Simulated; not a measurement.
# CdCl2, r2SCAN: a self-consistent calculation at fixed positions

Program: an electronic-structure code (development build), plane waves with its own PAW datasets. The cell is a known structure type with other elements put in, then strained and with its atoms displaced. It was generated, and needn't be a real material.

## Input

Lengths are in Å, energies in eV and positions fractional. Keys for the starting density, mixing and convergence are left out.

```yaml
crystal:
  lattice:
    - [1.848031, 3.256996, -0.020841]
    - [-1.866044, 3.267396, -0.04986]
    - [0.051725, -2.239105, 6.101752]
  atoms:
    - { symbol: Cd, position: [0.019979, 0.975199, 0.003463] }
    - { symbol: Cl, position: [0.260763, 0.246515, 0.746441] }
    - { symbol: Cl, position: [0.770272, 0.74178, 0.256327] }
kpoints:
  mp_grid: { grid: [6, 6, 3], shift: [0.0, 0.0, 0.5] }
magnetization:
  spin_polarized: false
scf:
  occupations: { method: fermi_dirac, width: 0.0957 }
  lower_state_search: "off"
hamiltonian:
  pseudopotentials: { kind: paw }
  xc: r2scan
basis:
  ecutwfc: 500
```

## Result

- Free energy: -10439.2727 eV per cell, -3479.7576 eV per atom (its zero depends on the PAW datasets)
- Energy extrapolated to zero smearing: -10439.2727 eV per cell
- Valence electrons: 34
- k-points at the start of the run: 56
- Spin: not polarised

Electrons near each atom are the smooth valence density's integral over a sphere (radii in Å: Cd 1.40, Cl 1.28). The spheres may overlap, only waves up to 11 Å⁻¹ are summed, and the values aren't ionic charges.

| Atom | Electrons |
|---|---|
| Cd 1 | 18.57 |
| Cl 2 | 6.22 |
| Cl 3 | 6.22 |

Long-wave Fourier components of the smooth valence density, as the integral over the cell of the density times exp(-iG·r), in electrons:

| h k l | d, Å | Re | Im |
|---|---|---|---|
| 0 0 1 | 6.077 | 17.3 | -0.38 |
| 1 1 -1 | 3.223 | 14.1 | 0.72 |
| 1 0 0 | 3.172 | 14.0 | -1.76 |
| 0 1 0 | 3.172 | 13.6 | 2.15 |
| 0 1 -1 | 3.072 | 6.18 | 2.09 |
| 1 1 0 | 3.050 | 6.40 | 0.85 |
| 0 0 2 | 3.038 | 6.43 | -0.47 |
| 1 0 -1 | 3.034 | 6.36 | -0.77 |
| 1 1 -2 | 2.680 | 18.2 | 0.67 |
| 1 0 1 | 2.633 | 17.8 | -2.40 |
| 0 1 1 | 2.609 | 17.6 | 1.78 |
| 0 1 -2 | 2.449 | 11.6 | 2.30 |
| 1 0 -2 | 2.410 | 11.4 | -0.93 |
| 1 1 1 | 2.405 | 11.4 | 0.09 |

This state isn't known to be the ground state.
